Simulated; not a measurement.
# Zn7V2Ni2, r2SCAN: a self-consistent calculation at fixed positions

Program: an electronic-structure code (development build), plane waves with its own PAW datasets. The cell is a known structure type with other elements put in, at an estimated volume. It was generated, and needn't be a real material.

## Input

Lengths are in Å, energies in eV and positions fractional. Keys for the starting density, mixing and convergence are left out.

```yaml
crystal:
  lattice:
    - [0.0, 3.137269, 0.0]
    - [6.272168, -1.568635, 3.857516]
    - [6.272168, 1.568635, -3.857516]
  atoms:
    - { symbol: Zn, position: [0.3195, 0.8195, 0.1805] }
    - { symbol: Zn, position: [0.94043, 0.12545, 0.24459] }
    - { symbol: Zn, position: [0.94043, 0.75541, 0.87455] }
    - { symbol: Zn, position: [0.58675, 0.73215, 0.55865] }
    - { symbol: Zn, position: [0.58675, 0.44135, 0.26785] }
    - { symbol: Zn, position: [0.73555, 0.10356, 0.63246] }
    - { symbol: Zn, position: [0.73555, 0.36754, 0.89644] }
    - { symbol: V, position: [0.0836, 0.0836, 0.9164] }
    - { symbol: V, position: [0.9824, 0.4824, 0.5176] }
    - { symbol: Ni, position: [0.2472, 0.985, 0.4906] }
    - { symbol: Ni, position: [0.2472, 0.5094, 0.015] }
kpoints:
  mp_grid: { grid: [6, 3, 3], shift: [0.5, 0.5, 0.5] }
magnetization:
  spin_polarized: false
scf:
  occupations: { method: gaussian, width: 0.0131 }
  lower_state_search: "off"
hamiltonian:
  pseudopotentials: { kind: paw }
  xc: r2scan
basis:
  ecutwfc: 500
```

## Result

- Free energy: -40799.8458 eV per cell, -3709.0769 eV per atom (its zero depends on the PAW datasets)
- Energy extrapolated to zero smearing: -40799.8455 eV per cell
- Valence electrons: 146
- k-points at the start of the run: 18
- Spin: not polarised

Electrons near each atom are the smooth valence density's integral over a sphere (radii in Å: Zn 1.40, V 1.40, Ni 1.38). The spheres may overlap, only waves up to 11 Å⁻¹ are summed, and the values aren't ionic charges.

| Atom | Electrons |
|---|---|
| Zn 1 | 11.35 |
| Zn 2 | 11.57 |
| Zn 3 | 11.57 |
| Zn 4 | 11.61 |
| Zn 5 | 11.61 |
| Zn 6 | 11.70 |
| Zn 7 | 11.70 |
| V 8 | 12.20 |
| V 9 | 12.11 |
| Ni 10 | 18.16 |
| Ni 11 | 18.16 |

Long-wave Fourier components of the smooth valence density, as its integral over the cell times exp(-iG·r), in electrons:

| h k l | d, Å | Re | Im |
|---|---|---|---|
| 0 0 1 | 6.572 | 1.09 | -0.75 |
| 0 1 0 | 6.572 | 1.09 | 0.75 |
| 0 1 1 | 6.272 | -21.5 | 0.00 |
| 0 1 -1 | 3.857 | -18.0 | -7.55 |
| 0 1 2 | 3.676 | -0.14 | 4.72 |
| 0 2 1 | 3.676 | -0.14 | -4.72 |
| 0 0 2 | 3.286 | 26.2 | 1.99 |
| 0 2 0 | 3.286 | 26.2 | -1.99 |
| 0 2 2 | 3.136 | 19.2 | 0.00 |
| 1 0 1 | 3.043 | -4.92 | 0.00 |
| 1 -1 0 | 3.043 | -4.92 | 0.00 |
| 1 0 0 | 2.906 | 11.7 | -6.41 |
| 1 -1 1 | 2.906 | 11.7 | 6.41 |
| 1 0 2 | 2.637 | 3.54 | -7.90 |

This state isn't known to be the ground state.
